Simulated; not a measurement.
# Na3SO4F, a composed functional: a self-consistent calculation at fixed positions

Program: an electronic-structure code (development build), plane waves with its own PAW datasets. The cell is disordered. It was generated, and needn't be a real material.

## Input

Lengths are in Å, energies in eV and positions fractional. Keys for the starting density, mixing and convergence are left out.

```yaml
crystal:
  lattice:
    - [5.593196, -0.358611, 0.924098]
    - [1.500234, 3.560775, -1.452073]
    - [-0.015146, 0.228501, 5.732642]
  atoms:
    - { symbol: Na, position: [0.16869, 0.960181, 0.94434] }
    - { symbol: Na, position: [0.023066, 0.462899, 0.505041] }
    - { symbol: Na, position: [0.593878, 0.098758, 0.530538] }
    - { symbol: S, position: [0.63501, 0.823093, 0.996692] }
    - { symbol: O, position: [0.868213, 0.571131, 0.16034] }
    - { symbol: O, position: [0.82709, 0.294645, 0.831227] }
    - { symbol: O, position: [0.241709, 0.885037, 0.500105] }
    - { symbol: O, position: [0.67954, 0.297372, 0.184558] }
    - { symbol: F, position: [0.427836, 0.576826, 0.142273] }
kpoints:
  mp_grid: { grid: [4, 5, 4], shift: [0.0, 0.0, 0.0] }
magnetization:
  spin_polarized: false
scf:
  occupations: { method: fermi_dirac }
  lower_state_search: "off"
hamiltonian:
  pseudopotentials: { kind: paw }
  xc: { exchange: pbe, correlation: lda }
basis:
  ecutwfc: 420
```

## Result

- Free energy: -8518.6894 eV per cell, -946.5210 eV per atom (its zero depends on the PAW datasets)
- Energy extrapolated to zero smearing: -8518.5669 eV per cell
- Valence electrons: 64
- k-points at the start of the run: 42
- Spin: not polarised

Electrons near each atom are the smooth valence density's integral over a sphere (radii in Å: Na 1.40, S 1.32, O 0.95, F 0.96). The spheres may overlap, only waves up to 11 Å⁻¹ are summed, and the values aren't ionic charges.

| Atom | Electrons |
|---|---|
| Na 1 | 8.32 |
| Na 2 | 8.36 |
| Na 3 | 8.36 |
| S 4 | 5.31 |
| O 5 | 5.49 |
| O 6 | 5.49 |
| O 7 | 5.43 |
| O 8 | 5.47 |
| F 9 | 6.66 |

Long-wave Fourier components of the smooth valence density, as its integral over the cell times exp(-iG·r), in electrons:

| h k l | d, Å | Re | Im |
|---|---|---|---|
| 1 0 0 | 5.321 | 0.68 | 5.09 |
| 0 0 1 | 5.257 | 2.27 | -5.24 |
| 1 0 1 | 4.337 | 0.73 | 9.27 |
| 0 1 -1 | 3.765 | -5.46 | -5.56 |
| 0 1 0 | 3.712 | -1.20 | -2.31 |
| 1 1 0 | 3.631 | 5.31 | -8.15 |
| 1 0 -1 | 3.336 | -3.84 | -2.82 |
| 1 1 -1 | 3.294 | 9.72 | -8.96 |
| 1 -1 1 | 2.892 | 14.1 | -5.71 |
| 1 1 1 | 2.753 | 14.3 | -10.2 |
| 1 -1 0 | 2.673 | -17.8 | -6.93 |
| 2 0 1 | 2.665 | -4.17 | 3.76 |
| 0 1 -2 | 2.664 | 9.31 | -5.77 |
| 2 0 0 | 2.661 | -1.10 | -7.16 |

This state isn't known to be the ground state.
